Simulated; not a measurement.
# Ho2Fe4B4, PBE: a self-consistent calculation at fixed positions

Program: an electronic-structure code (development build), plane waves with its own PAW datasets. The cell is a known structure type with other elements put in, at an estimated volume. It was generated, and needn't be a real material.

## Input

Lengths are in Å, energies in eV and positions fractional. Keys for the starting density, mixing and convergence are left out.

```yaml
crystal:
  lattice:
    - [3.52878592, 3.52878592, 0.0]
    - [-3.52878592, 3.52878592, 0.0]
    - [1.76439246, 1.76439246, -4.70953689]
  atoms:
    - { symbol: Ho, position: [0.0, 0.0, 0.0], spin: 4.0 }
    - { symbol: Ho, position: [0.5, 0.5, 0.0], spin: -4.0 }
    - { symbol: Fe, position: [0.0, 0.75, 0.5], spin: 4.0 }
    - { symbol: Fe, position: [0.5, 0.25, 0.5], spin: -4.0 }
    - { symbol: Fe, position: [0.0, 0.25, 0.5], spin: 4.0 }
    - { symbol: Fe, position: [0.5, 0.75, 0.5], spin: -4.0 }
    - { symbol: B, position: [0.375, 0.0, 0.25] }
    - { symbol: B, position: [0.875, 0.5, 0.25] }
    - { symbol: B, position: [0.125, 0.5, 0.75] }
    - { symbol: B, position: [0.625, 0.0, 0.75] }
kpoints:
  mp_grid: { grid: [4, 4, 4], shift: [0.0, 0.5, 0.5] }
magnetization:
  spin_polarized: true
scf:
  occupations: { method: fermi_dirac, width: 0.07 }
hamiltonian:
  pseudopotentials: { kind: paw }
  xc: pbe
basis:
  ecutwfc: 420
```

## Result

- Free energy: -41187.8795 eV per cell, -4118.7880 eV per atom (its zero depends on the PAW datasets)
- Energy extrapolated to zero smearing: -41187.7968 eV per cell
- Valence electrons: 118
- k-points at the start of the run: 32 (the crystal's symmetry wasn't imposed)
- Spin: collinear
- Total spin moment of the cell: about -12.3 μB

Electrons near each atom are the smooth valence density's integral over a sphere (radii in Å: Ho 1.40, Fe 1.40, B 1.15). The spheres may overlap, only waves up to 11 Å⁻¹ are summed, and the values aren't ionic charges. The spin moments are the program's own, from other spheres that don't overlap.

| Atom | Electrons | Spin moment, μB |
|---|---|---|
| Ho 1 | 18.99 | -3.74 |
| Ho 2 | 18.99 | -3.74 |
| Fe 3 | 16.33 | -1.27 |
| Fe 4 | 16.33 | -1.24 |
| Fe 5 | 16.33 | -1.27 |
| Fe 6 | 16.33 | -1.24 |
| B 7 | 2.91 | 0.09 |
| B 8 | 2.91 | 0.09 |
| B 9 | 2.91 | 0.09 |
| B 10 | 2.91 | 0.09 |

Long-wave Fourier components of the smooth valence density, as its integral over the cell times exp(-iG·r), in electrons:

| h k l | d, Å | Re | Im |
|---|---|---|---|
| 0 0 1 | 4.710 | -21.1 | 0.00 |
| 1 1 0 | 3.304 | 24.2 | 0.00 |
| 1 -1 0 | 3.304 | 24.2 | 0.00 |
| 1 1 1 | 3.304 | 24.2 | 0.00 |
| 1 -1 1 | 3.304 | 24.2 | 0.00 |
| 0 2 0 | 2.495 | -13.3 | 0.00 |
| 2 0 1 | 2.495 | -13.3 | 0.00 |
| 0 0 2 | 2.355 | 57.1 | 0.00 |
| 1 1 -1 | 2.346 | 24.4 | 0.00 |
| 1 -1 -1 | 2.346 | 24.4 | 0.00 |
| 1 1 2 | 2.346 | 24.4 | 0.00 |
| 1 -1 2 | 2.346 | 24.4 | 0.00 |
| 2 0 0 | 2.205 | 57.2 | 0.00 |
| 0 2 1 | 2.205 | 57.2 | 0.00 |

This state isn't known to be the ground state. An open f shell has many self-consistent states, and a run often ends in a higher one.
